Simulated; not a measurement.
# PF2Fe, r2SCAN +U: a self-consistent calculation at fixed positions

Program: an electronic-structure code (development build), plane waves with its own PAW datasets. The cell is a known structure type with other elements put in, then strained and with its atoms displaced. It was generated, and needn't be a real material.

## Input

Lengths are in Å, energies in eV and positions fractional. Keys for the starting density, mixing and convergence are left out.

```yaml
crystal:
  lattice:
    - [3.095388, 0.060233, -0.039755]
    - [-1.495531, 2.585719, -0.03007]
    - [-1.611366, 0.724228, 6.39104]
  atoms:
    - { symbol: P, position: [0.970427, 0.998179, 0.997389] }
    - { symbol: F, position: [0.053932, 0.844009, 0.31185] }
    - { symbol: F, position: [0.887666, 0.120037, 0.658112] }
    - { symbol: Fe, position: [0.541747, 0.568727, 0.49584] }
kpoints:
  mp_grid: { grid: [7, 7, 3], shift: [0.5, 0.0, 0.5] }
magnetization:
  spin_polarized: true
scf:
  occupations: { method: fermi_dirac }
hamiltonian:
  pseudopotentials: { kind: paw }
  xc: r2scan
  hubbard: { projectors: atomic, sites: [{ species: Fe, l: d, u_eff: 5.2 }] }
basis:
  ecutwfc: 500
```

## Result

- Free energy: -6860.4245 eV per cell, -1715.1061 eV per atom (its zero depends on the PAW datasets)
- Energy extrapolated to zero smearing: -6860.3993 eV per cell
- Valence electrons: 35
- k-points at the start of the run: 74
- Spin: collinear
- Total spin moment of the cell: about 3.7 μB

Electrons near each atom are the smooth valence density's integral over a sphere (radii in Å: P 1.39, F 0.96, Fe 1.40). The spheres may overlap, only waves up to 11 Å⁻¹ are summed, and the values aren't ionic charges. The spin moments are the program's own, from other spheres that don't overlap.

| Atom | Electrons | Spin moment, μB |
|---|---|---|
| P 1 | 4.07 | 0.00 |
| F 2 | 6.79 | 0.04 |
| F 3 | 6.82 | 0.06 |
| Fe 4 | 15.69 | 3.10 |

Eigenvalues of the Hubbard occupation matrices (spin up; spin down):

- Fe 4 3d: 0.99 1.00 1.00 1.00 1.00; 0.04 0.09 0.12 0.34 0.99

Long-wave Fourier components of the smooth valence density, as its integral over the cell times exp(-iG·r), in electrons:

| h k l | d, Å | Re | Im |
|---|---|---|---|
| 0 0 1 | 6.383 | -16.6 | -0.88 |
| 0 0 2 | 3.192 | 7.60 | -0.49 |
| 1 0 0 | 2.666 | -0.56 | 4.59 |
| 1 0 -1 | 2.634 | 11.5 | -2.81 |
| 0 1 0 | 2.602 | -2.01 | 5.10 |
| 1 -1 -1 | 2.594 | -1.45 | -1.54 |
| 1 -1 0 | 2.523 | 12.7 | 2.03 |
| 0 1 1 | 2.498 | 13.8 | -3.23 |
| 0 1 -1 | 2.330 | 0.35 | -4.48 |
| 1 0 1 | 2.317 | 2.63 | -4.29 |
| 1 -1 -2 | 2.299 | 1.88 | 2.19 |
| 1 0 -2 | 2.255 | -16.4 | 3.05 |
| 1 -1 1 | 2.159 | -16.6 | -3.03 |
| 0 0 3 | 2.128 | -0.21 | 1.73 |

This state isn't known to be the ground state.
